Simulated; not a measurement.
# ScAg, HSE06: a self-consistent calculation at fixed positions

Program: an electronic-structure code (development build), plane waves with its own PAW datasets. The cell is strained, with displaced atoms. It was generated, and needn't be a real material.

## Input

Lengths are in Å, energies in eV and positions fractional. Keys for the starting density, mixing and convergence are left out.

```yaml
crystal:
  lattice:
    - [3.459344, 0.078919, 0.008092]
    - [0.078919, 3.444623, -0.068609]
    - [0.008092, -0.068609, 3.408613]
  atoms:
    - { symbol: Sc, position: [0.472057, 0.544999, 0.506805] }
    - { symbol: Ag, position: [0.958841, 0.959837, 0.042925] }
kpoints:
  mp_grid: { grid: [3, 3, 3], shift: [0, 0, 0] }
magnetization:
  spin_polarized: false
scf:
  occupations: { method: fermi_dirac }
hamiltonian:
  pseudopotentials: { kind: paw }
  xc: hse06
basis:
  ecutwfc: 420
```

## Result

The hybrid ran on the mesh above. Its free energy and density were then corrected to a 5×5×5 mesh, by adding the change that a PBE run showed between the two meshes.

- Free energy: -9729.9891 eV per cell, -4864.9945 eV per atom (its zero depends on the PAW datasets)
- Valence electrons: 30
- k-points at the start of the run: 14
- Spin: not polarised

Electrons near each atom are the smooth valence density's integral over a sphere (radii in Å: Sc 1.40, Ag 1.40). The spheres may overlap, only waves up to 11 Å⁻¹ are summed, and the values aren't ionic charges.

| Atom | Electrons |
|---|---|
| Sc 1 | 9.40 |
| Ag 2 | 18.23 |

Long-wave Fourier components of the smooth valence density, as its integral over the cell times exp(-iG·r), in electrons:

| h k l | d, Å | Re | Im |
|---|---|---|---|
| 1 0 0 | 3.457 | 6.58 | 2.34 |
| 0 1 0 | 3.440 | 6.77 | 5.42 |
| 0 0 1 | 3.406 | 6.42 | -3.39 |
| 1 1 0 | 2.496 | 14.6 | 4.70 |
| 0 1 -1 | 2.471 | 14.2 | 4.09 |
| 1 0 1 | 2.434 | 15.5 | 0.56 |
| 1 0 -1 | 2.419 | 14.0 | 6.36 |
| 1 -1 0 | 2.384 | 14.8 | 2.27 |
| 0 1 1 | 2.373 | 15.0 | -1.76 |
| 1 1 -1 | 2.038 | 1.80 | 6.24 |
| 1 1 1 | 1.990 | 3.93 | 2.57 |
| 1 -1 1 | 1.983 | 4.17 | -3.77 |
| 1 -1 -1 | 1.925 | 4.14 | 0.27 |
| 2 0 0 | 1.728 | 8.77 | 4.38 |

This state isn't known to be the ground state.
